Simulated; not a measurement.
# Cu2Ba2Si6Y2, PBE: a self-consistent calculation at fixed positions

Program: an electronic-structure code (development build), plane waves with its own PAW datasets. The cell is a known structure type with other elements put in, then strained and with its atoms displaced. It was generated, and needn't be a real material.

## Input

Lengths are in Å, energies in eV and positions fractional. Keys for the starting density, mixing and convergence are left out.

```yaml
crystal:
  lattice:
    - [3.983271, -0.023369, 0.04314]
    - [2.03068, -6.576917, 0.005027]
    - [-0.110638, -0.025394, -10.382056]
  atoms:
    - { symbol: Cu, position: [0.50511, 0.06109, 0.75886] }
    - { symbol: Cu, position: [0.560839, 0.921793, 0.261454] }
    - { symbol: Ba, position: [0.755846, 0.483836, 0.748873] }
    - { symbol: Ba, position: [0.258613, 0.511143, 0.239026] }
    - { symbol: Si, position: [0.359807, 0.26525, 0.934086] }
    - { symbol: Si, position: [0.638597, 0.715304, 0.43438] }
    - { symbol: Si, position: [0.629638, 0.722486, 0.051843] }
    - { symbol: Si, position: [0.358164, 0.27419, 0.548322] }
    - { symbol: "Y", position: [0.00533, 0.007057, 0.999] }
    - { symbol: "Y", position: [0.953589, 0.003568, 0.51207] }
    - { symbol: Si, position: [0.089962, 0.88014, 0.753417] }
    - { symbol: Si, position: [0.954017, 0.151129, 0.234178] }
kpoints:
  mp_grid: { grid: [5, 3, 2], shift: [0.0, 0.5, 0.5] }
magnetization:
  spin_polarized: false
scf:
  occupations: { method: fermi_dirac }
  lower_state_search: "off"
hamiltonian:
  pseudopotentials: { kind: paw }
  xc: pbe
basis:
  ecutwfc: 420
```

## Result

- Free energy: -36659.6675 eV per cell, -3054.9723 eV per atom (its zero depends on the PAW datasets)
- Energy extrapolated to zero smearing: -36659.5167 eV per cell
- Valence electrons: 104
- k-points at the start of the run: 15
- Spin: not polarised

Electrons near each atom are the smooth valence density's integral over a sphere (radii in Å: Cu 1.40, Ba 1.40, Si 1.40, Y 1.40). The spheres may overlap, only waves up to 11 Å⁻¹ are summed, and the values aren't ionic charges.

| Atom | Electrons |
|---|---|
| Cu 1 | 18.83 |
| Cu 2 | 18.65 |
| Ba 3 | 7.46 |
| Ba 4 | 7.49 |
| Si 5 | 3.29 |
| Si 6 | 3.19 |
| Si 7 | 3.13 |
| Si 8 | 3.17 |
| Y 9 | 9.23 |
| Y 10 | 9.13 |
| Si 11 | 3.41 |
| Si 12 | 3.20 |

Long-wave Fourier components of the smooth valence density, as its integral over the cell times exp(-iG·r), in electrons:

| h k l | d, Å | Re | Im |
|---|---|---|---|
| 0 0 1 | 10.380 | 0.71 | 0.82 |
| 0 1 0 | 6.565 | 37.3 | 0.40 |
| 0 1 1 | 5.561 | 15.6 | 1.03 |
| 0 1 -1 | 5.535 | -15.8 | -3.24 |
| 0 0 2 | 5.190 | -28.3 | 2.58 |
| 0 1 2 | 4.082 | -8.70 | 1.60 |
| 0 1 -2 | 4.061 | -7.39 | -5.07 |
| 1 1 0 | 3.824 | -17.8 | 4.90 |
| 1 0 0 | 3.798 | -19.1 | 7.60 |
| 1 1 -1 | 3.610 | 2.88 | -3.34 |
| 1 0 -1 | 3.593 | 1.42 | -2.46 |
| 1 1 1 | 3.566 | -1.42 | 0.13 |
| 1 0 1 | 3.542 | -0.14 | -3.08 |
| 0 0 3 | 3.460 | -0.51 | 1.21 |

This state isn't known to be the ground state.
